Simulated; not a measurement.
# EuZn, PBE: a self-consistent calculation at fixed positions

Program: an electronic-structure code (development build), plane waves with its own PAW datasets. The cell is strained, with displaced atoms. It was generated, and needn't be a real material.

## Input

Lengths are in Å, energies in eV and positions fractional. Keys for the starting density, mixing and convergence are left out.

```yaml
crystal:
  lattice:
    - [3.869207, -0.030395, -0.015585]
    - [-0.030395, 3.848619, -0.049979]
    - [-0.015585, -0.049979, 3.77746]
  atoms:
    - { symbol: Eu, position: [0.94574, 0.018669, 0.966522], spin: 7, spin_axis: [1.0, 0.0, 0.0] }
    - { symbol: Zn, position: [0.482438, 0.427989, 0.564391] }
kpoints:
  mp_grid: { grid: [5, 5, 5], shift: [0.5, 0.5, 0.5] }
magnetization:
  noncollinear: true
  spin_orbit: false
  spin_spiral: { q: [-0.418, 0.171, 0.442] }
scf:
  occupations: { method: methfessel_paxton, width: 0.1259 }
hamiltonian:
  pseudopotentials: { kind: paw }
  xc: pbe
basis:
  ecutwfc: 420
```

## Result

- Free energy: -12085.8084 eV per cell, -6042.9042 eV per atom (its zero depends on the PAW datasets)
- Energy extrapolated to zero smearing: -12085.8094 eV per cell
- Valence electrons: 29
- k-points at the start of the run: 63
- Spin: spinor wavefunctions

Electrons near each atom are the smooth valence density's integral over a sphere (radii in Å: Eu 1.40, Zn 1.40). The spheres may overlap, only waves up to 11 Å⁻¹ are summed, and the values aren't ionic charges. The spin moments are the program's own, under a smooth weight round each atom that overlaps its neighbours', so an atom can show some of a neighbour's spin and they needn't add up to the total. Each is in the spiral's frame at its atom.

| Atom | Electrons | Spin moment (x, y, z), μB |
|---|---|---|
| Eu 1 | 14.80 | 6.42, 0.00, 0.00 |
| Zn 2 | 11.14 | 0.01, 0.00, 0.00 |

Long-wave Fourier components of the smooth valence density, as its integral over the cell times exp(-iG·r), in electrons:

| h k l | d, Å | Re | Im |
|---|---|---|---|
| 1 0 0 | 3.869 | 1.53 | 2.87 |
| 0 1 0 | 3.847 | 2.99 | -5.56 |
| 0 0 1 | 3.776 | 2.57 | 6.16 |
| 1 -1 0 | 2.750 | 15.5 | 1.26 |
| 0 1 -1 | 2.731 | 13.6 | 3.16 |
| 1 0 -1 | 2.714 | 15.7 | 5.06 |
| 1 1 0 | 2.707 | 15.3 | 6.18 |
| 1 0 1 | 2.691 | 15.0 | 2.29 |
| 0 1 1 | 2.660 | 16.5 | 1.18 |
| 1 -1 1 | 2.237 | 0.61 | 9.15 |
| 1 1 -1 | 2.226 | 3.24 | -5.57 |
| 1 -1 -1 | 2.210 | 0.01 | 1.30 |
| 1 1 1 | 2.175 | -0.42 | 1.84 |
| 2 0 0 | 1.934 | 10.4 | 4.93 |

This state isn't known to be the ground state.
